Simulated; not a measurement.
# InLi2Au, r2SCAN: a self-consistent calculation at fixed positions

Program: an electronic-structure code (development build), plane waves with its own PAW datasets. The cell is a crystal's, with a point defect. It was generated, and needn't be a real material.

## Input

Lengths are in Å, energies in eV and positions fractional. Keys for the starting density, mixing and convergence are left out.

```yaml
crystal:
  lattice:
    - [0.007522, 3.308254, 3.320497]
    - [3.312916, 0.010881, 3.317138]
    - [3.31011, 3.302091, 0.013686]
  atoms:
    - { symbol: In, position: [0.958224, 0.056818, 0.984235] }
    - { symbol: Li, position: [0.24596, 0.290188, 0.221751] }
    - { symbol: Li, position: [0.818652, 0.689204, 0.786367] }
    - { symbol: Au, position: [0.438327, 0.513392, 0.490919] }
kpoints:
  mp_grid: { grid: [5, 5, 5], shift: [0.0, 0.5, 0.0] }
magnetization:
  spin_polarized: false
scf:
  occupations: { method: gaussian, width: 0.021 }
  lower_state_search: "off"
hamiltonian:
  pseudopotentials: { kind: paw }
  xc: r2scan
basis:
  ecutwfc: 500
```

## Result

- Free energy: -19186.7749 eV per cell, -4796.6937 eV per atom (its zero depends on the PAW datasets)
- Energy extrapolated to zero smearing: -19186.7746 eV per cell
- Valence electrons: 38
- k-points at the start of the run: 63
- Spin: not polarised

Electrons near each atom are the smooth valence density's integral over a sphere (radii in Å: In 1.40, Li 1.40, Au 1.40). The spheres may overlap, only waves up to 11 Å⁻¹ are summed, and the values aren't ionic charges.

| Atom | Electrons |
|---|---|
| In 1 | 11.42 |
| Li 2 | 2.80 |
| Li 3 | 3.00 |
| Au 4 | 17.81 |

Long-wave Fourier components of the smooth valence density, as its integral over the cell times exp(-iG·r), in electrons:

| h k l | d, Å | Re | Im |
|---|---|---|---|
| 1 1 1 | 3.830 | -4.55 | -4.85 |
| 1 0 0 | 3.819 | -3.28 | -3.17 |
| 0 1 0 | 3.814 | -6.83 | -2.07 |
| 0 0 1 | 3.809 | -4.11 | 0.08 |
| 1 1 0 | 3.312 | 16.4 | 3.62 |
| 0 1 1 | 3.308 | 16.7 | -2.60 |
| 1 0 1 | 3.300 | 15.6 | 9.24 |
| 1 2 1 | 2.344 | 17.1 | 0.12 |
| 2 1 1 | 2.344 | 14.9 | 6.54 |
| 1 1 2 | 2.338 | 16.9 | 3.63 |
| 1 0 -1 | 2.337 | 17.2 | 3.27 |
| 1 -1 0 | 2.334 | 15.2 | 6.70 |
| 0 1 -1 | 2.332 | 16.7 | -3.56 |
| 2 2 1 | 2.001 | -0.74 | -4.80 |

This state isn't known to be the ground state.
